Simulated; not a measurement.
# HgZn3As2O10, PBE: a self-consistent calculation at fixed positions

Program: an electronic-structure code (development build), plane waves with its own PAW datasets. The cell is a crystal's, with a point defect. It was generated, and needn't be a real material.

## Input

Lengths are in Å, energies in eV and positions fractional. Keys for the starting density, mixing and convergence are left out.

```yaml
crystal:
  lattice:
    - [5.93969, -0.017318, -0.055903]
    - [1.541884, 6.664925, -0.061399]
    - [-0.279086, -1.486821, 5.547711]
  atoms:
    - { symbol: Hg, position: [0.753699, 0.507433, 0.403706] }
    - { symbol: Zn, position: [0.246942, 0.506909, 0.609975] }
    - { symbol: Zn, position: [0.258389, 0.198007, 0.040678] }
    - { symbol: Zn, position: [0.743965, 0.839787, 0.997519] }
    - { symbol: As, position: [0.770354, 0.264844, 0.826471] }
    - { symbol: As, position: [0.245509, 0.715148, 0.172599] }
    - { symbol: O, position: [0.041994, 0.145432, 0.748738] }
    - { symbol: O, position: [0.94547, 0.878661, 0.222834] }
    - { symbol: O, position: [0.612368, 0.123644, 0.948687] }
    - { symbol: O, position: [0.375002, 0.881532, 0.04215] }
    - { symbol: O, position: [0.601726, 0.327939, 0.583745] }
    - { symbol: O, position: [0.390389, 0.667945, 0.419266] }
    - { symbol: O, position: [0.249904, 0.511062, 0.988671] }
    - { symbol: O, position: [0.752441, 0.49073, 0.027426] }
    - { symbol: O, position: [0.101424, 0.26887, 0.337091] }
    - { symbol: O, position: [0.890791, 0.692947, 0.617396] }
kpoints:
  mp_grid: { grid: [3, 3, 3], shift: [0.5, 0.5, 0.0] }
magnetization:
  spin_polarized: false
scf:
  occupations: { method: fermi_dirac, width: 0.1291 }
  lower_state_search: "off"
hamiltonian:
  pseudopotentials: { kind: paw }
  xc: pbe
basis:
  ecutwfc: 420
```

## Result

- Free energy: -39143.9093 eV per cell, -2446.4943 eV per atom (its zero depends on the PAW datasets)
- Energy extrapolated to zero smearing: -39143.7172 eV per cell
- Valence electrons: 146
- k-points at the start of the run: 14
- Spin: not polarised

Electrons near each atom are the smooth valence density's integral over a sphere (radii in Å: Hg 1.40, Zn 1.40, As 1.40, O 0.95). The spheres may overlap, only waves up to 11 Å⁻¹ are summed, and the values aren't ionic charges.

| Atom | Electrons |
|---|---|
| Hg 1 | 19.06 |
| Zn 2 | 11.13 |
| Zn 3 | 11.53 |
| Zn 4 | 11.84 |
| As 5 | 16.56 |
| As 6 | 16.77 |
| O 7 | 5.74 |
| O 8 | 5.68 |
| O 9 | 5.72 |
| O 10 | 5.64 |
| O 11 | 5.71 |
| O 12 | 5.78 |
| O 13 | 6.04 |
| O 14 | 5.82 |
| O 15 | 5.47 |
| O 16 | 5.64 |

Long-wave Fourier components of the smooth valence density, as its integral over the cell times exp(-iG·r), in electrons:

| h k l | d, Å | Re | Im |
|---|---|---|---|
| 0 1 0 | 6.429 | -26.8 | -1.16 |
| 1 0 0 | 5.791 | 4.34 | 6.65 |
| 0 0 1 | 5.534 | 16.2 | -6.52 |
| 0 1 -1 | 4.886 | 5.78 | -4.83 |
| 1 1 0 | 4.855 | 10.5 | -4.53 |
| 1 1 -1 | 4.070 | 3.60 | 5.28 |
| 1 0 1 | 4.009 | -18.5 | -5.58 |
| 1 0 -1 | 3.993 | 8.76 | -5.37 |
| 1 -1 0 | 3.905 | -5.69 | -0.98 |
| 0 1 1 | 3.732 | 51.6 | 0.56 |
| 1 -1 1 | 3.470 | -12.0 | 3.32 |
| 1 1 1 | 3.337 | -19.6 | 9.39 |
| 0 2 0 | 3.215 | -12.3 | -3.87 |
| 0 2 -1 | 3.170 | -21.3 | 7.18 |

This state isn't known to be the ground state.
